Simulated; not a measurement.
# In2HgSe4, PBE: a self-consistent calculation at fixed positions

Program: an electronic-structure code (development build), plane waves with its own PAW datasets. The cell is a known structure type with other elements put in, at an estimated volume. It was generated, and needn't be a real material.

## Input

Lengths are in Å, energies in eV and positions fractional. Keys for the starting density, mixing and convergence are left out.

```yaml
crystal:
  lattice:
    - [0.0, 5.804836, 0.0]
    - [5.804836, 0.0, 0.0]
    - [2.902418, 2.902418, -5.803897]
  atoms:
    - { symbol: In, position: [0.75, 0.25, 0.5] }
    - { symbol: Hg, position: [0.0, 0.0, 0.0] }
    - { symbol: Se, position: [0.365, 0.405, 0.73] }
    - { symbol: Se, position: [0.595, 0.095, 0.27] }
    - { symbol: Se, position: [0.905, 0.865, 0.73] }
    - { symbol: Se, position: [0.135, 0.635, 0.27] }
    - { symbol: In, position: [0.5, 0.5, 0.0] }
kpoints:
  mp_grid: { grid: [4, 4, 3], shift: [0.0, 0.0, 0.0] }
magnetization:
  spin_polarized: false
scf:
  occupations: { method: tetrahedron }
  lower_state_search: "off"
hamiltonian:
  pseudopotentials: { kind: paw }
  xc: pbe
basis:
  ecutwfc: 420
```

## Result

- Free energy: -46888.4220 eV per cell, -6698.3460 eV per atom (its zero depends on the PAW datasets)
- Valence electrons: 110
- k-points at the start of the run: 26
- Spin: not polarised

Electrons near each atom are the smooth valence density's integral over a sphere (radii in Å: In 1.40, Hg 1.40, Se 1.40). The spheres may overlap, only waves up to 11 Å⁻¹ are summed, and the values aren't ionic charges.

| Atom | Electrons |
|---|---|
| In 1 | 11.53 |
| Hg 2 | 18.70 |
| Se 3 | 15.09 |
| Se 4 | 15.09 |
| Se 5 | 15.09 |
| Se 6 | 15.09 |
| In 7 | 11.52 |

Long-wave Fourier components of the smooth valence density, as its integral over the cell times exp(-iG·r), in electrons:

| h k l | d, Å | Re | Im |
|---|---|---|---|
| 0 0 1 | 5.804 | 10.2 | 0.00 |
| 0 1 0 | 5.192 | 6.36 | -5.18 |
| 1 0 0 | 5.192 | 6.36 | 5.18 |
| 0 1 1 | 5.192 | 6.36 | 5.18 |
| 1 0 1 | 5.192 | 6.36 | -5.18 |
| 1 1 1 | 4.105 | 14.4 | 0.00 |
| 1 -1 0 | 4.105 | 14.4 | 0.00 |
| 1 1 0 | 3.351 | 30.1 | 45.6 |
| 1 -1 1 | 3.351 | 30.1 | 45.6 |
| 1 -1 -1 | 3.351 | 30.1 | -45.6 |
| 1 1 2 | 3.351 | 30.1 | -45.6 |
| 0 1 -1 | 3.220 | 5.26 | 11.0 |
| 1 0 -1 | 3.220 | 5.26 | -11.0 |
| 0 1 2 | 3.220 | 5.26 | -11.0 |

This state isn't known to be the ground state.
